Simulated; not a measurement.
# CuLa, r2SCAN: a self-consistent calculation at fixed positions

Program: an electronic-structure code (development build), plane waves with its own PAW datasets. The cell is a crystal's, with a point defect. It was generated, and needn't be a real material.

## Input

Lengths are in Å, energies in eV and positions fractional. Keys for the starting density, mixing and convergence are left out.

```yaml
crystal:
  lattice:
    - [4.307135, 0.062685, -0.004878]
    - [-2.099281, 3.65481, 0.03352]
    - [-0.004273, 0.031438, 3.764621]
  atoms:
    - { symbol: Cu, position: [0.271561, 0.655265, 0.551353] }
    - { symbol: La, position: [0.998658, 0.029093, 0.948296] }
kpoints:
  mp_grid: { grid: [5, 5, 5], shift: [0.5, 0.5, 0.0] }
magnetization:
  spin_polarized: false
scf:
  occupations: { method: fermi_dirac }
  lower_state_search: "off"
hamiltonian:
  pseudopotentials: { kind: paw }
  xc: r2scan
basis:
  ecutwfc: 500
```

## Result

- Free energy: -12895.5550 eV per cell, -6447.7775 eV per atom (its zero depends on the PAW datasets)
- Energy extrapolated to zero smearing: -12895.5308 eV per cell
- Valence electrons: 30
- k-points at the start of the run: 63
- Spin: not polarised

Electrons near each atom are the smooth valence density's integral over a sphere (radii in Å: Cu 1.40, La 1.40). The spheres may overlap, only waves up to 11 Å⁻¹ are summed, and the values aren't ionic charges.

| Atom | Electrons |
|---|---|
| Cu 1 | 18.45 |
| La 2 | 8.18 |

Long-wave Fourier components of the smooth valence density, as its integral over the cell times exp(-iG·r), in electrons:

| h k l | d, Å | Re | Im |
|---|---|---|---|
| 1 0 0 | 3.766 | 3.29 | -15.8 |
| 0 0 1 | 3.764 | -9.97 | 6.85 |
| 0 1 0 | 3.685 | -3.71 | 12.2 |
| 1 -1 0 | 3.671 | -6.63 | 11.6 |
| 1 0 1 | 2.671 | 9.18 | 13.3 |
| 0 1 1 | 2.655 | 6.82 | -12.6 |
| 1 0 -1 | 2.654 | 0.42 | 12.4 |
| 1 -1 -1 | 2.642 | 15.7 | -5.70 |
| 1 -1 1 | 2.614 | 9.34 | -10.2 |
| 0 1 -1 | 2.611 | 13.5 | -9.62 |
| 1 1 0 | 2.161 | 12.6 | 5.02 |
| 2 -1 0 | 2.153 | 11.0 | 8.16 |
| 1 -2 0 | 2.107 | 13.1 | 3.48 |
| 1 1 1 | 1.885 | -9.62 | -1.33 |

This state isn't known to be the ground state.
